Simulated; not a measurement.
# Sn6Hf10, a composed functional: a self-consistent calculation at fixed positions

Program: an electronic-structure code (development build), plane waves with its own PAW datasets. The cell is strained, with displaced atoms. It was generated, and needn't be a real material.

## Input

Lengths are in Å, energies in eV and positions fractional. Keys for the starting density, mixing and convergence are left out.

```yaml
crystal:
  lattice:
    - [8.582366, 0.213768, 0.091949]
    - [-4.106055, 7.241781, -0.219918]
    - [0.062979, -0.13757, 5.954213]
  atoms:
    - { symbol: Sn, position: [0.596179, 0.974909, 0.250179] }
    - { symbol: Sn, position: [0.63763, 0.63643, 0.729594] }
    - { symbol: Sn, position: [0.987768, 0.634062, 0.25086] }
    - { symbol: Sn, position: [0.390309, 0.007406, 0.764677] }
    - { symbol: Sn, position: [0.369746, 0.368327, 0.234416] }
    - { symbol: Sn, position: [0.00021, 0.380712, 0.742682] }
    - { symbol: Hf, position: [0.33704, 0.680171, 0.003416] }
    - { symbol: Hf, position: [0.642209, 0.323963, 0.503372] }
    - { symbol: Hf, position: [0.646646, 0.315878, 0.995282] }
    - { symbol: Hf, position: [0.352084, 0.680899, 0.520406] }
    - { symbol: Hf, position: [0.241179, 0.997693, 0.247229] }
    - { symbol: Hf, position: [0.24156, 0.238443, 0.764055] }
    - { symbol: Hf, position: [0.990617, 0.221852, 0.25747] }
    - { symbol: Hf, position: [0.771404, 0.981801, 0.715773] }
    - { symbol: Hf, position: [0.766342, 0.788051, 0.270124] }
    - { symbol: Hf, position: [0.993158, 0.743546, 0.738976] }
kpoints:
  mp_grid: { grid: [3, 3, 3], shift: [0.0, 0.0, 0.0] }
magnetization:
  spin_polarized: false
scf:
  occupations: { method: fermi_dirac }
  lower_state_search: "off"
hamiltonian:
  pseudopotentials: { kind: paw }
  xc:
    exchange: { pbe: { weight: 1.0, kappa: 1.075, mu: 0.2023 } }
    correlation: { pbe: { weight: 1.0, beta: 0.0467 } }
basis:
  ecutwfc: 420
```

## Result

- Free energy: -193299.9278 eV per cell, -12081.2455 eV per atom (its zero depends on the PAW datasets)
- Energy extrapolated to zero smearing: -193299.6971 eV per cell
- Valence electrons: 344
- k-points at the start of the run: 14
- Spin: not polarised

Electrons near each atom are the smooth valence density's integral over a sphere (radii in Å: Sn 1.40, Hf 1.40). The spheres may overlap, only waves up to 11 Å⁻¹ are summed, and the values aren't ionic charges.

| Atom | Electrons |
|---|---|
| Sn 1 | 12.62 |
| Sn 2 | 12.65 |
| Sn 3 | 12.48 |
| Sn 4 | 12.59 |
| Sn 5 | 12.53 |
| Sn 6 | 12.44 |
| Hf 7 | 23.98 |
| Hf 8 | 23.96 |
| Hf 9 | 23.96 |
| Hf 10 | 23.99 |
| Hf 11 | 23.87 |
| Hf 12 | 23.83 |
| Hf 13 | 23.76 |
| Hf 14 | 23.95 |
| Hf 15 | 23.99 |
| Hf 16 | 23.83 |

Long-wave Fourier components of the smooth valence density, as its integral over the cell times exp(-iG·r), in electrons:

| h k l | d, Å | Re | Im |
|---|---|---|---|
| 1 0 0 | 7.571 | -12.0 | 0.76 |
| 0 1 0 | 7.336 | 8.50 | 5.38 |
| 1 -1 0 | 7.243 | 1.16 | -1.15 |
| 0 0 1 | 5.948 | -7.83 | 3.06 |
| 0 1 -1 | 4.731 | -0.37 | 3.12 |
| 1 -1 1 | 4.697 | -4.12 | -6.89 |
| 1 0 -1 | 4.687 | -1.78 | -12.7 |
| 1 0 1 | 4.668 | -2.96 | -13.7 |
| 0 1 1 | 4.516 | -4.44 | -18.0 |
| 1 -1 -1 | 4.503 | -7.77 | -4.77 |
| 1 1 0 | 4.344 | 11.4 | 6.25 |
| 2 -1 0 | 4.286 | 21.1 | 10.6 |
| 1 -2 0 | 4.158 | 31.1 | 10.6 |
| 2 0 0 | 3.786 | -40.3 | 9.32 |

This state isn't known to be the ground state.
